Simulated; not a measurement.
# PrIr2Si2, r2SCAN: a self-consistent calculation at fixed positions

Program: an electronic-structure code (development build), plane waves with its own PAW datasets. The cell is a known structure type with other elements put in, at an estimated volume. It was generated, and needn't be a real material.

## Input

Lengths are in Å, energies in eV and positions fractional. Keys for the starting density, mixing and convergence are left out.

```yaml
crystal:
  lattice:
    - [0.0, 4.156396, 0.0]
    - [4.156396, 0.0, 0.0]
    - [2.078198, 2.078198, -4.944394]
  atoms:
    - { symbol: Pr, position: [0.0, 0.0, 0.0] }
    - { symbol: Ir, position: [0.75, 0.25, 0.5] }
    - { symbol: Ir, position: [0.25, 0.75, 0.5] }
    - { symbol: Si, position: [0.371, 0.371, 0.258] }
    - { symbol: Si, position: [0.629, 0.629, 0.742] }
kpoints:
  mp_grid: { grid: [5, 5, 4], shift: [0.5, 0.5, 0.5] }
magnetization:
  spin_polarized: false
scf:
  occupations: { method: methfessel_paxton, width: 0.0143 }
  lower_state_search: standard
hamiltonian:
  pseudopotentials: { kind: paw }
  xc: r2scan
basis:
  ecutwfc: 500
```

## Result

- Free energy: -32128.5571 eV per cell, -6425.7114 eV per atom (its zero depends on the PAW datasets)
- Energy extrapolated to zero smearing: -32128.5571 eV per cell
- Valence electrons: 55
- k-points at the start of the run: 30
- Spin: not polarised

Electrons near each atom are the smooth valence density's integral over a sphere (radii in Å: Pr 1.40, Ir 1.40, Si 1.40). The spheres may overlap, only waves up to 11 Å⁻¹ are summed, and the values aren't ionic charges.

| Atom | Electrons |
|---|---|
| Pr 1 | 10.42 |
| Ir 2 | 16.28 |
| Ir 3 | 16.28 |
| Si 4 | 4.00 |
| Si 5 | 4.00 |

Long-wave Fourier components of the smooth valence density, as its integral over the cell times exp(-iG·r), in electrons:

| h k l | d, Å | Re | Im |
|---|---|---|---|
| 0 0 1 | 4.944 | -18.7 | 0.00 |
| 0 1 0 | 3.832 | 4.94 | 0.00 |
| 0 1 1 | 3.832 | 4.94 | 0.00 |
| 1 0 0 | 3.832 | 4.94 | 0.00 |
| 1 0 1 | 3.832 | 4.94 | 0.00 |
| 1 1 1 | 2.939 | -12.3 | 0.00 |
| 1 -1 0 | 2.939 | -12.3 | 0.00 |
| 0 1 2 | 2.583 | 5.30 | 0.00 |
| 0 1 -1 | 2.583 | 5.30 | 0.00 |
| 1 0 2 | 2.583 | 5.30 | 0.00 |
| 1 0 -1 | 2.583 | 5.30 | 0.00 |
| 1 1 0 | 2.526 | 20.4 | 0.00 |
| 1 1 2 | 2.526 | 20.4 | 0.00 |
| 1 -1 1 | 2.526 | 20.4 | 0.00 |

This state isn't known to be the ground state.
